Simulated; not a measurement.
# ReMgSr2O6, PBE +U with spin-orbit coupling: a self-consistent calculation at fixed positions

Program: an electronic-structure code (development build), plane waves with its own PAW datasets. The cell is a known structure type with other elements put in, at an estimated volume. It was generated, and needn't be a real material.

## Input

Lengths are in Å, energies in eV and positions fractional. Keys for the starting density, mixing and convergence are left out.

```yaml
crystal:
  lattice:
    - [0.0, 4.04457235, 4.04457235]
    - [4.04457235, 0.0, 4.04457235]
    - [4.04457235, 4.04457235, 0.0]
  atoms:
    - { symbol: Re, position: [0.0, 0.0, 0.0] }
    - { symbol: Mg, position: [0.5, 0.5, 0.5] }
    - { symbol: Sr, position: [0.25, 0.25, 0.25] }
    - { symbol: Sr, position: [0.75, 0.75, 0.75] }
    - { symbol: O, position: [0.759607174, 0.240392826, 0.240392826] }
    - { symbol: O, position: [0.240392826, 0.759607174, 0.759607174] }
    - { symbol: O, position: [0.240392826, 0.759607174, 0.240392826] }
    - { symbol: O, position: [0.759607174, 0.240392826, 0.759607174] }
    - { symbol: O, position: [0.240392826, 0.240392826, 0.759607174] }
    - { symbol: O, position: [0.759607174, 0.759607174, 0.240392826] }
kpoints:
  mp_grid: { grid: [4, 4, 4], shift: [0.0, 0.0, 0.0] }
magnetization:
  noncollinear: true
  spin_orbit: true
scf:
  occupations: { method: gaussian, width: 0.0123 }
hamiltonian:
  pseudopotentials: { kind: paw_fr }
  xc: pbe
  hubbard:
    projectors: all-electron-ortho-atomic
    sites: [{ species: Re, l: d, u: 3.86, j: 0.63 }]
basis:
  ecutwfc: 420
```

## Result

- Free energy: -23318.8844 eV per cell, -2331.8884 eV per atom (its zero depends on the PAW datasets)
- Energy extrapolated to zero smearing: -23318.8841 eV per cell
- Valence electrons: 81
- k-points at the start of the run: 36 (the crystal's symmetry wasn't imposed)
- Spin: spinor wavefunctions, with every site's spin moment under 0.01 μB

Electrons near each atom are the smooth valence density's integral over a sphere (radii in Å: Re 1.40, Mg 1.40, Sr 1.40, O 0.95). The spheres may overlap, only waves up to 11 Å⁻¹ are summed, and the values aren't ionic charges.

| Atom | Electrons |
|---|---|
| Re 1 | 14.47 |
| Mg 2 | 9.55 |
| Sr 3 | 7.99 |
| Sr 4 | 7.99 |
| O 5 | 5.71 |
| O 6 | 5.71 |
| O 7 | 5.71 |
| O 8 | 5.71 |
| O 9 | 5.71 |
| O 10 | 5.71 |

Eigenvalues of the Hubbard occupation matrices (spin and orbital together):

- Re 1 5d: 0.38 0.38 0.41 0.41 0.41 0.41 0.49 0.49 0.69 0.69

Long-wave Fourier components of the smooth valence density, as its integral over the cell times exp(-iG·r), in electrons:

| h k l | d, Å | Re | Im |
|---|---|---|---|
| 0 0 1 | 4.670 | 4.75 | 0.00 |
| 0 1 0 | 4.670 | 4.75 | 0.00 |
| 1 0 0 | 4.670 | 4.75 | 0.00 |
| 1 1 1 | 4.670 | 4.75 | 0.00 |
| 0 1 1 | 4.045 | 16.3 | 0.00 |
| 1 0 1 | 4.045 | 16.4 | 0.00 |
| 1 1 0 | 4.045 | 16.3 | 0.00 |
| 1 2 1 | 2.860 | 14.6 | 0.00 |
| 2 1 1 | 2.860 | 14.6 | 0.00 |
| 0 1 -1 | 2.860 | 14.6 | 0.00 |
| 1 0 -1 | 2.860 | 14.6 | 0.00 |
| 1 1 2 | 2.860 | 14.6 | 0.00 |
| 1 -1 0 | 2.860 | 14.6 | 0.00 |
| 0 1 2 | 2.439 | -0.68 | 0.00 |

A later search on this cell and these settings reached a state 33 meV per atom lower, so the state above isn't the ground state.
